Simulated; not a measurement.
# Cr8Sn8, r2SCAN: a self-consistent calculation at fixed positions

Program: an electronic-structure code (development build), plane waves with its own PAW datasets. The cell is a known structure type with other elements put in, at an estimated volume. It was generated, and needn't be a real material.

## Input

Lengths are in Å, energies in eV and positions fractional. Keys for the starting density, mixing and convergence are left out.

```yaml
crystal:
  lattice:
    - [6.02516, 0.0, 0.0]
    - [0.0, 5.452822, 0.0]
    - [0.901027, 0.0, 9.885446]
  atoms:
    - { symbol: Cr, position: [0.906, 0.402, 0.329] }
    - { symbol: Cr, position: [0.594, 0.902, 0.171] }
    - { symbol: Cr, position: [0.094, 0.598, 0.671] }
    - { symbol: Cr, position: [0.406, 0.098, 0.829] }
    - { symbol: Cr, position: [0.187, 0.669, 0.045] }
    - { symbol: Cr, position: [0.313, 0.169, 0.455] }
    - { symbol: Cr, position: [0.813, 0.331, 0.955] }
    - { symbol: Cr, position: [0.687, 0.831, 0.545] }
    - { symbol: Sn, position: [0.005, 0.9143, 0.2992] }
    - { symbol: Sn, position: [0.495, 0.4143, 0.2008] }
    - { symbol: Sn, position: [0.995, 0.0857, 0.7008] }
    - { symbol: Sn, position: [0.505, 0.5857, 0.7992] }
    - { symbol: Sn, position: [0.188, 0.1626, 0.1011] }
    - { symbol: Sn, position: [0.312, 0.6626, 0.3989] }
    - { symbol: Sn, position: [0.812, 0.8374, 0.8989] }
    - { symbol: Sn, position: [0.688, 0.3374, 0.6011] }
kpoints:
  mp_grid: { grid: [3, 4, 2], shift: [0.0, 0.5, 0.0] }
magnetization:
  spin_polarized: false
scf:
  occupations: { method: fermi_dirac, width: 0.1179 }
  lower_state_search: "off"
hamiltonian:
  pseudopotentials: { kind: paw }
  xc: r2scan
basis:
  ecutwfc: 500
```

## Result

- Free energy: -75346.8660 eV per cell, -4709.1791 eV per atom (its zero depends on the PAW datasets)
- Energy extrapolated to zero smearing: -75346.1103 eV per cell
- Valence electrons: 224
- k-points at the start of the run: 8
- Spin: not polarised

Electrons near each atom are the smooth valence density's integral over a sphere (radii in Å: Cr 1.40, Sn 1.40). The spheres may overlap, only waves up to 11 Å⁻¹ are summed, and the values aren't ionic charges.

| Atom | Electrons |
|---|---|
| Cr 1 | 12.96 |
| Cr 2 | 12.96 |
| Cr 3 | 12.96 |
| Cr 4 | 12.96 |
| Cr 5 | 12.99 |
| Cr 6 | 12.99 |
| Cr 7 | 12.99 |
| Cr 8 | 12.99 |
| Sn 9 | 12.56 |
| Sn 10 | 12.56 |
| Sn 11 | 12.56 |
| Sn 12 | 12.56 |
| Sn 13 | 12.53 |
| Sn 14 | 12.53 |
| Sn 15 | 12.53 |
| Sn 16 | 12.53 |

Long-wave Fourier components of the smooth valence density, as its integral over the cell times exp(-iG·r), in electrons:

| h k l | d, Å | Re | Im |
|---|---|---|---|
| 1 0 1 | 5.349 | -16.5 | 0.00 |
| 0 0 2 | 4.943 | -8.94 | 0.00 |
| 1 0 -1 | 4.934 | 13.6 | 0.00 |
| 0 1 1 | 4.775 | 3.24 | 0.00 |
| 0 1 -1 | 4.775 | 3.24 | 0.00 |
| 1 1 0 | 4.035 | 4.44 | 0.00 |
| 1 -1 0 | 4.035 | 4.44 | 0.00 |
| 1 1 1 | 3.819 | -0.84 | 0.00 |
| 1 -1 1 | 3.819 | 0.84 | 0.00 |
| 0 1 2 | 3.662 | -2.10 | 0.00 |
| 0 1 -2 | 3.662 | 2.10 | 0.00 |
| 1 1 -1 | 3.659 | 4.37 | 0.00 |
| 1 -1 -1 | 3.659 | -4.37 | 0.00 |
| 1 1 2 | 3.224 | -5.07 | 0.00 |

This state isn't known to be the ground state.
